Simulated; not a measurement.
# F8Ge6, r2SCAN: a self-consistent calculation at fixed positions

Program: an electronic-structure code (development build), plane waves with its own PAW datasets. The cell is a known structure type with other elements put in, at an estimated volume. It was generated, and needn't be a real material.

## Input

Lengths are in Å, energies in eV and positions fractional. Keys for the starting density, mixing and convergence are left out.

```yaml
crystal:
  lattice:
    - [-3.500979, 3.500979, 3.500979]
    - [3.500979, -3.500979, 3.500979]
    - [3.500979, 3.500979, -3.500979]
  atoms:
    - { symbol: F, position: [0.5552, 0.5552, 0.5552] }
    - { symbol: F, position: [0.4448, 0.5, 0.0] }
    - { symbol: F, position: [0.5, 0.0, 0.9448] }
    - { symbol: F, position: [0.0, 0.4448, 0.5] }
    - { symbol: F, position: [0.9448, 0.5, 0.0] }
    - { symbol: F, position: [0.0552, 0.0552, 0.0552] }
    - { symbol: F, position: [0.0, 0.9448, 0.5] }
    - { symbol: F, position: [0.5, 0.0, 0.4448] }
    - { symbol: Ge, position: [0.25, 0.125, 0.875] }
    - { symbol: Ge, position: [0.875, 0.25, 0.125] }
    - { symbol: Ge, position: [0.75, 0.375, 0.625] }
    - { symbol: Ge, position: [0.625, 0.75, 0.375] }
    - { symbol: Ge, position: [0.125, 0.875, 0.25] }
    - { symbol: Ge, position: [0.375, 0.625, 0.75] }
kpoints:
  mp_grid: { grid: [4, 4, 4], shift: [0.5, 0.5, 0.5] }
magnetization:
  spin_polarized: false
scf:
  occupations: { method: fermi_dirac }
  lower_state_search: "off"
hamiltonian:
  pseudopotentials: { kind: paw }
  xc: r2scan
basis:
  ecutwfc: 500
```

## Result

- Free energy: -32268.1184 eV per cell, -2304.8656 eV per atom (its zero depends on the PAW datasets)
- Energy extrapolated to zero smearing: -32268.0387 eV per cell
- Valence electrons: 140
- k-points at the start of the run: 6
- Spin: not polarised

Electrons near each atom are the smooth valence density's integral over a sphere (radii in Å: F 0.96, Ge 1.40). The spheres may overlap, only waves up to 11 Å⁻¹ are summed, and the values aren't ionic charges.

| Atom | Electrons |
|---|---|
| F 1 | 6.89 |
| F 2 | 6.89 |
| F 3 | 6.89 |
| F 4 | 6.89 |
| F 5 | 6.89 |
| F 6 | 6.89 |
| F 7 | 6.89 |
| F 8 | 6.89 |
| Ge 9 | 13.78 |
| Ge 10 | 13.78 |
| Ge 11 | 13.78 |
| Ge 12 | 13.78 |
| Ge 13 | 13.78 |
| Ge 14 | 13.78 |

Long-wave Fourier components of the smooth valence density, as its integral over the cell times exp(-iG·r), in electrons:

| h k l | d, Å | Re | Im |
|---|---|---|---|
| 0 1 -2 | 2.858 | 16.3 | -33.1 |
| 1 0 1 | 2.858 | 16.3 | -33.1 |
| 1 1 0 | 2.858 | 16.3 | -33.1 |
| 1 1 -2 | 2.858 | -16.3 | 33.1 |
| 2 0 -1 | 2.858 | 16.3 | 33.1 |
| 0 1 1 | 2.858 | 16.3 | -33.1 |
| 0 2 -1 | 2.858 | -16.3 | -33.1 |
| 1 0 -2 | 2.858 | -16.3 | 33.1 |
| 1 -2 0 | 2.858 | 16.3 | -33.1 |
| 1 -2 1 | 2.858 | -16.3 | 33.1 |
| 2 -1 0 | 2.858 | -16.3 | -33.1 |
| 2 -1 -1 | 2.858 | -16.3 | -33.1 |
| 0 0 2 | 2.476 | 16.9 | 0.00 |
| 0 2 0 | 2.476 | 16.9 | 0.00 |

This state isn't known to be the ground state.
